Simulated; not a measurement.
# F6AgCo, PBE +U with spin-orbit coupling: a self-consistent calculation at fixed positions

Program: an electronic-structure code (development build), plane waves with its own PAW datasets. The cell is a known structure type with other elements put in, at an estimated volume. It was generated, and needn't be a real material.

## Input

Lengths are in Å, energies in eV and positions fractional. Keys for the starting density, mixing and convergence are left out.

```yaml
crystal:
  lattice:
    - [4.998444, 0.0, 0.0]
    - [-2.429154, 4.422259, 0.0]
    - [0.066092, -2.637294, 4.722646]
  atoms:
    - { symbol: F, position: [0.2508, 0.8537, 0.7367] }
    - { symbol: F, position: [0.7492, 0.1463, 0.2633] }
    - { symbol: F, position: [0.5758, 0.4399, 0.7232] }
    - { symbol: F, position: [0.4242, 0.5601, 0.2768] }
    - { symbol: F, position: [0.8644, 0.1243, 0.7376] }
    - { symbol: F, position: [0.1356, 0.8757, 0.2624] }
    - { symbol: Ag, position: [0.0, 0.0, 0.0] }
    - { symbol: Co, position: [0.5, 0.0, 0.5], spin: 3, spin_axis: [-0.34096, -0.22903, -0.91175] }
kpoints:
  mp_grid: { grid: [4, 5, 4], shift: [0.5, 0.0, 0.0] }
magnetization:
  noncollinear: true
  spin_orbit: true
scf:
  occupations: { method: fermi_dirac }
hamiltonian:
  pseudopotentials: { kind: paw_fr }
  xc: pbe
  hubbard:
    projectors: all-electron-ortho-atomic
    sites: [{ species: Co, l: d, u_eff: 5.96 }]
basis:
  ecutwfc: 420
```

## Result

- Free energy: -17561.4519 eV per cell, -2195.1815 eV per atom (its zero depends on the PAW datasets)
- Energy extrapolated to zero smearing: -17561.3931 eV per cell
- Valence electrons: 78
- k-points at the start of the run: 40
- Spin: spinor wavefunctions
- Total spin moment of the cell: about (0.9, -1.8, -2.6) μB

Electrons near each atom are the smooth valence density's integral over a sphere (radii in Å: F 0.96, Ag 1.40, Co 1.39). The spheres may overlap, only waves up to 11 Å⁻¹ are summed, and the values aren't ionic charges. The spin moments are the program's own, under a smooth weight round each atom that overlaps its neighbours', so an atom can show some of a neighbour's spin and they needn't add up to the total.

| Atom | Electrons | Spin moment (x, y, z), μB |
|---|---|---|
| F 1 | 6.69 | 0.04, -0.09, -0.13 |
| F 2 | 6.69 | 0.04, -0.09, -0.13 |
| F 3 | 6.67 | 0.08, -0.16, -0.23 |
| F 4 | 6.67 | 0.08, -0.16, -0.23 |
| F 5 | 6.69 | 0.04, -0.09, -0.12 |
| F 6 | 6.69 | 0.04, -0.09, -0.12 |
| Ag 7 | 18.11 | -0.07, 0.12, 0.19 |
| Co 8 | 17.36 | 0.85, -1.68, -2.46 |

Eigenvalues of the Hubbard occupation matrices (spin and orbital together):

- Co 8 3d: 0.12 0.12 0.19 0.35 0.97 0.98 0.99 1.00 1.00 1.00

Long-wave Fourier components of the smooth valence density, as its integral over the cell times exp(-iG·r), in electrons:

| h k l | d, Å | Re | Im |
|---|---|---|---|
| 0 0 1 | 4.723 | -3.02 | 0.00 |
| 1 0 0 | 4.244 | -1.95 | 0.00 |
| 1 -1 0 | 4.148 | -1.50 | 0.00 |
| 0 1 -1 | 4.137 | -1.80 | 0.00 |
| 0 1 0 | 3.861 | 32.3 | 0.00 |
| 1 -1 1 | 3.669 | 30.8 | 0.00 |
| 1 0 -1 | 3.638 | 30.7 | 0.00 |
| 1 0 1 | 2.826 | 22.5 | 0.00 |
| 1 -1 -1 | 2.756 | 19.3 | 0.00 |
| 0 1 -2 | 2.678 | 19.6 | 0.00 |
| 1 1 -1 | 2.551 | 12.8 | 0.00 |
| 1 -2 1 | 2.519 | 5.68 | 0.00 |
| 2 -1 0 | 2.498 | 6.05 | 0.00 |
| 0 1 1 | 2.459 | 2.69 | 0.00 |

This state isn't known to be the ground state.
